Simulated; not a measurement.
# Pr4Sn2Zn10, PBEsol: a self-consistent calculation at fixed positions

Program: an electronic-structure code (development build), plane waves with its own PAW datasets. The cell is a slab in vacuum. It was generated, and needn't be a real material.

## Input

Lengths are in Å, energies in eV and positions fractional. Keys for the starting density, mixing and convergence are left out.

```yaml
crystal:
  lattice:
    - [8.619744, 0.0, 0.0]
    - [-0.30362, 9.295657, 0.0]
    - [0.0, 0.0, 15.574101]
  atoms:
    - { symbol: Pr, position: [0.503522, 0.775934, 0.179024] }
    - { symbol: Pr, position: [0.596776, 0.255932, 0.029754] }
    - { symbol: Pr, position: [0.124975, 0.014347, 0.251132] }
    - { symbol: Pr, position: [0.149678, 0.488245, 0.24456] }
    - { symbol: Sn, position: [0.180595, 0.745294, 0.09602] }
    - { symbol: Sn, position: [0.947319, 0.243693, 0.121976] }
    - { symbol: Zn, position: [0.638205, 0.882627, 0.026521] }
    - { symbol: Zn, position: [0.476061, 0.38864, 0.192802] }
    - { symbol: Zn, position: [0.482158, 0.103343, 0.215849] }
    - { symbol: Zn, position: [0.64475, 0.593391, 0.025246] }
    - { symbol: Zn, position: [0.323048, 0.985371, 0.062822] }
    - { symbol: Zn, position: [0.795397, 0.481401, 0.157394] }
    - { symbol: Zn, position: [0.789841, 0.004802, 0.161967] }
    - { symbol: Zn, position: [0.361323, 0.515766, 0.054194] }
    - { symbol: Zn, position: [0.864297, 0.757037, 0.137397] }
    - { symbol: Zn, position: [0.26099, 0.243576, 0.076775] }
kpoints:
  mp_grid: { grid: [2, 2, 1], shift: [0.0, 0.5, 0.0] }
magnetization:
  spin_polarized: false
scf:
  occupations: { method: methfessel_paxton, width: 0.052 }
  lower_state_search: "off"
hamiltonian:
  pseudopotentials: { kind: paw }
  xc: pbesol
basis:
  ecutwfc: 420
```

## Result

- Free energy: -72063.3921 eV per cell, -4503.9620 eV per atom (its zero depends on the PAW datasets)
- Energy extrapolated to zero smearing: -72063.3911 eV per cell
- Valence electrons: 200
- k-points at the start of the run: 2
- Spin: not polarised

Electrons near each atom are the smooth valence density's integral over a sphere (radii in Å: Pr 1.40, Sn 1.40, Zn 1.40). The spheres may overlap, only waves up to 11 Å⁻¹ are summed, and the values aren't ionic charges.

| Atom | Electrons |
|---|---|
| Pr 1 | 10.43 |
| Pr 2 | 10.37 |
| Pr 3 | 10.35 |
| Pr 4 | 10.35 |
| Sn 5 | 12.33 |
| Sn 6 | 12.31 |
| Zn 7 | 11.08 |
| Zn 8 | 11.13 |
| Zn 9 | 11.05 |
| Zn 10 | 11.12 |
| Zn 11 | 11.19 |
| Zn 12 | 11.14 |
| Zn 13 | 11.24 |
| Zn 14 | 11.17 |
| Zn 15 | 11.16 |
| Zn 16 | 11.19 |

Long-wave Fourier components of the smooth valence density, as its integral over the cell times exp(-iG·r), in electrons:

| h k l | d, Å | Re | Im |
|---|---|---|---|
| 0 0 1 | 15.574 | 122 | -125 |
| 0 1 0 | 9.296 | 1.90 | -1.76 |
| 1 0 0 | 8.615 | -25.1 | -3.11 |
| 0 1 1 | 7.982 | -6.18 | -0.48 |
| 0 1 -1 | 7.982 | 2.27 | 7.00 |
| 0 0 2 | 7.787 | 0.44 | -114 |
| 1 0 1 | 7.539 | -30.4 | 9.32 |
| 1 0 -1 | 7.539 | -18.5 | 1.47 |
| 1 -1 0 | 6.424 | 10.9 | -2.98 |
| 1 1 0 | 6.218 | -6.48 | 1.43 |
| 0 1 2 | 5.969 | -3.54 | 7.98 |
| 0 1 -2 | 5.969 | -7.17 | 7.87 |
| 1 -1 1 | 5.939 | 6.66 | -4.71 |
| 1 -1 -1 | 5.939 | 11.2 | 2.78 |

This state isn't known to be the ground state.
